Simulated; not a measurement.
# Sr2GaTaO6, r2SCAN: a self-consistent calculation at fixed positions

Program: an electronic-structure code (development build), plane waves with its own PAW datasets. The cell is a slab in vacuum. It was generated, and needn't be a real material.

## Input

Lengths are in Å, energies in eV and positions fractional. Keys for the starting density, mixing and convergence are left out.

```yaml
crystal:
  lattice:
    - [5.624295, 0.0, 0.0]
    - [2.866835, 4.947771, 0.0]
    - [0.0, 0.0, 20.4495447]
  atoms:
    - { symbol: Sr, position: [0.188324, 0.161275, 0.42562587] }
    - { symbol: Sr, position: [0.516658, 0.538031, 0.53102364] }
    - { symbol: Ga, position: [0.871247, 0.835081, 0.47692] }
    - { symbol: Ta, position: [0.201225, 0.162057, 0.58434282] }
    - { symbol: O, position: [0.006134, 0.507558, 0.53477498] }
    - { symbol: O, position: [0.700194, 0.210149, 0.41565718] }
    - { symbol: O, position: [0.069922, 0.006163, 0.52974151] }
    - { symbol: O, position: [0.528362, 0.015223, 0.53652044] }
    - { symbol: O, position: [0.670356, 0.728351, 0.42534787] }
    - { symbol: O, position: [0.181951, 0.708097, 0.42611795] }
kpoints:
  mp_grid: { grid: [4, 4, 1], shift: [0.0, 0.5, 0.0] }
magnetization:
  spin_polarized: false
scf:
  occupations: { method: fermi_dirac, width: 0.0372 }
  lower_state_search: "off"
hamiltonian:
  pseudopotentials: { kind: paw }
  xc: r2scan
efield:
  axis: 3
  dipole_correction: true
  amplitude: -0.13
basis:
  ecutwfc: 500
```

## Result

- Free energy: -24256.5988 eV per cell, -2425.6599 eV per atom (its zero depends on the PAW datasets)
- Energy extrapolated to zero smearing: -24256.5729 eV per cell
- Valence electrons: 82
- k-points at the start of the run: 8
- Spin: not polarised

Electrons near each atom are the smooth valence density's integral over a sphere (radii in Å: Sr 1.40, Ga 1.40, Ta 1.40, O 0.95). The spheres may overlap, only waves up to 11 Å⁻¹ are summed, and the values aren't ionic charges.

| Atom | Electrons |
|---|---|
| Sr 1 | 7.98 |
| Sr 2 | 8.01 |
| Ga 3 | 12.90 |
| Ta 4 | 11.81 |
| O 5 | 5.70 |
| O 6 | 5.39 |
| O 7 | 5.82 |
| O 8 | 5.75 |
| O 9 | 5.55 |
| O 10 | 5.56 |

Long-wave Fourier components of the smooth valence density, as its integral over the cell times exp(-iG·r), in electrons:

| h k l | d, Å | Re | Im |
|---|---|---|---|
| 0 0 1 | 20.450 | -75.3 | -2.64 |
| 0 0 2 | 10.225 | 57.5 | 4.61 |
| 0 0 3 | 6.816 | -34.3 | -4.95 |
| 0 0 4 | 5.112 | 12.0 | 2.90 |
| 0 1 0 | 4.948 | 12.1 | 2.19 |
| 1 1 0 | 4.913 | -8.01 | -2.15 |
| 1 0 0 | 4.866 | 9.02 | -3.31 |
| 0 1 1 | 4.809 | -6.16 | -3.10 |
| 0 1 -1 | 4.809 | -15.7 | -3.68 |
| 1 1 1 | 4.777 | 12.0 | -2.49 |
| 1 1 -1 | 4.777 | 2.45 | 4.37 |
| 1 0 1 | 4.734 | -2.97 | 1.99 |
| 1 0 -1 | 4.734 | -14.1 | 2.21 |
| 0 1 2 | 4.454 | -0.54 | 6.24 |

This state isn't known to be the ground state.
